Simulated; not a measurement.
# Pb2I4, r2SCAN: a self-consistent calculation at fixed positions

Program: an electronic-structure code (development build), plane waves with its own PAW datasets. The cell is a known structure type with other elements put in, at an estimated volume. It was generated, and needn't be a real material.

## Input

Lengths are in Å, energies in eV and positions fractional. Keys for the starting density, mixing and convergence are left out.

```yaml
crystal:
  lattice:
    - [6.703378, 0.0, 0.0]
    - [0.0, 6.703378, 0.0]
    - [0.0, 0.0, 4.508775]
  atoms:
    - { symbol: Pb, position: [0.0, 0.0, 0.0] }
    - { symbol: Pb, position: [0.5, 0.5, 0.5] }
    - { symbol: I, position: [0.30562, 0.30562, 0.0] }
    - { symbol: I, position: [0.19438, 0.80562, 0.5] }
    - { symbol: I, position: [0.69438, 0.69438, 0.0] }
    - { symbol: I, position: [0.80562, 0.19438, 0.5] }
kpoints:
  mp_grid: { grid: [3, 3, 4], shift: [0.5, 0.5, 0.0] }
magnetization:
  spin_polarized: false
scf:
  occupations: { method: fermi_dirac }
  lower_state_search: "off"
hamiltonian:
  pseudopotentials: { kind: paw }
  xc: r2scan
basis:
  ecutwfc: 500
```

## Result

- Free energy: -53955.1141 eV per cell, -8992.5190 eV per atom (its zero depends on the PAW datasets)
- Energy extrapolated to zero smearing: -53955.1140 eV per cell
- Valence electrons: 96
- k-points at the start of the run: 9
- Spin: not polarised

Electrons near each atom are the smooth valence density's integral over a sphere (radii in Å: Pb 1.40, I 1.40). The spheres may overlap, only waves up to 11 Å⁻¹ are summed, and the values aren't ionic charges.

| Atom | Electrons |
|---|---|
| Pb 1 | 12.10 |
| Pb 2 | 12.10 |
| I 3 | 15.23 |
| I 4 | 15.23 |
| I 5 | 15.23 |
| I 6 | 15.23 |

Long-wave Fourier components of the smooth valence density, as the integral over the cell of the density times exp(-iG·r), in electrons:

| h k l | d, Å | Re | Im |
|---|---|---|---|
| 1 1 0 | 4.740 | 27.1 | 0.00 |
| 1 -1 0 | 4.740 | 27.1 | 0.00 |
| 0 1 1 | 3.741 | 1.69 | 0.00 |
| 0 1 -1 | 3.741 | 1.69 | 0.00 |
| 1 0 1 | 3.741 | 1.69 | 0.00 |
| 1 0 -1 | 3.741 | 1.69 | 0.00 |
| 0 2 0 | 3.352 | -17.2 | 0.00 |
| 2 0 0 | 3.352 | -17.2 | 0.00 |
| 1 1 1 | 3.267 | -38.4 | 0.00 |
| 1 1 -1 | 3.267 | -38.4 | 0.00 |
| 1 -1 1 | 3.267 | 38.4 | 0.00 |
| 1 -1 -1 | 3.267 | 38.4 | 0.00 |
| 1 2 0 | 2.998 | 24.5 | 0.00 |
| 1 -2 0 | 2.998 | -24.5 | 0.00 |

This state isn't known to be the ground state.
